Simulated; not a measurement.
# RbK2, PBEsol: a self-consistent calculation at fixed positions

Program: an electronic-structure code (development build), plane waves with its own PAW datasets. The cell is a known structure type with other elements put in, at an estimated volume. It was generated, and needn't be a real material.

## Input

Lengths are in Å, energies in eV and positions fractional. Keys for the starting density, mixing and convergence are left out.

```yaml
crystal:
  lattice:
    - [4.512832, 0.0, 0.0]
    - [-2.256416, 3.908229, 0.0]
    - [-2.256416, 1.302743, 7.609877]
  atoms:
    - { symbol: Rb, position: [0.0, 0.0, 0.0] }
    - { symbol: K, position: [0.25, 0.75, 0.75] }
    - { symbol: K, position: [0.75, 0.25, 0.25] }
kpoints:
  mp_grid: { grid: [5, 5, 3], shift: [0.5, 0.5, 0.0] }
magnetization:
  spin_polarized: false
scf:
  occupations: { method: fermi_dirac }
  lower_state_search: "off"
hamiltonian:
  pseudopotentials: { kind: paw }
  xc: pbesol
basis:
  ecutwfc: 420
```

## Result

- Free energy: -6246.9214 eV per cell, -2082.3071 eV per atom (its zero depends on the PAW datasets)
- Energy extrapolated to zero smearing: -6246.8680 eV per cell
- Valence electrons: 27
- k-points at the start of the run: 24
- Spin: not polarised

Electrons near each atom are the smooth valence density's integral over a sphere (radii in Å: Rb 1.40, K 1.40). The spheres may overlap, only waves up to 11 Å⁻¹ are summed, and the values aren't ionic charges.

| Atom | Electrons |
|---|---|
| Rb 1 | 7.53 |
| K 2 | 7.86 |
| K 3 | 7.86 |

Long-wave Fourier components of the smooth valence density, as its integral over the cell times exp(-iG·r), in electrons:

| h k l | d, Å | Re | Im |
|---|---|---|---|
| 0 0 1 | 7.610 | 7.70 | 0.00 |
| 1 0 0 | 3.852 | 5.14 | 0.00 |
| 1 -1 -1 | 3.852 | 5.15 | 0.00 |
| 0 1 0 | 3.852 | 5.14 | 0.00 |
| 0 0 2 | 3.805 | -6.58 | 0.00 |
| 0 1 1 | 3.697 | -6.56 | 0.00 |
| 1 0 -1 | 3.697 | -6.56 | 0.00 |
| 1 -1 0 | 3.697 | -6.55 | 0.00 |
| 1 0 1 | 3.225 | 15.0 | 0.00 |
| 1 -1 -2 | 3.225 | 15.0 | 0.00 |
| 0 1 -1 | 3.225 | 15.0 | 0.00 |
| 1 0 -2 | 2.969 | 4.11 | 0.00 |
| 0 1 2 | 2.969 | 4.11 | 0.00 |
| 1 -1 1 | 2.969 | 4.11 | 0.00 |

This state isn't known to be the ground state.
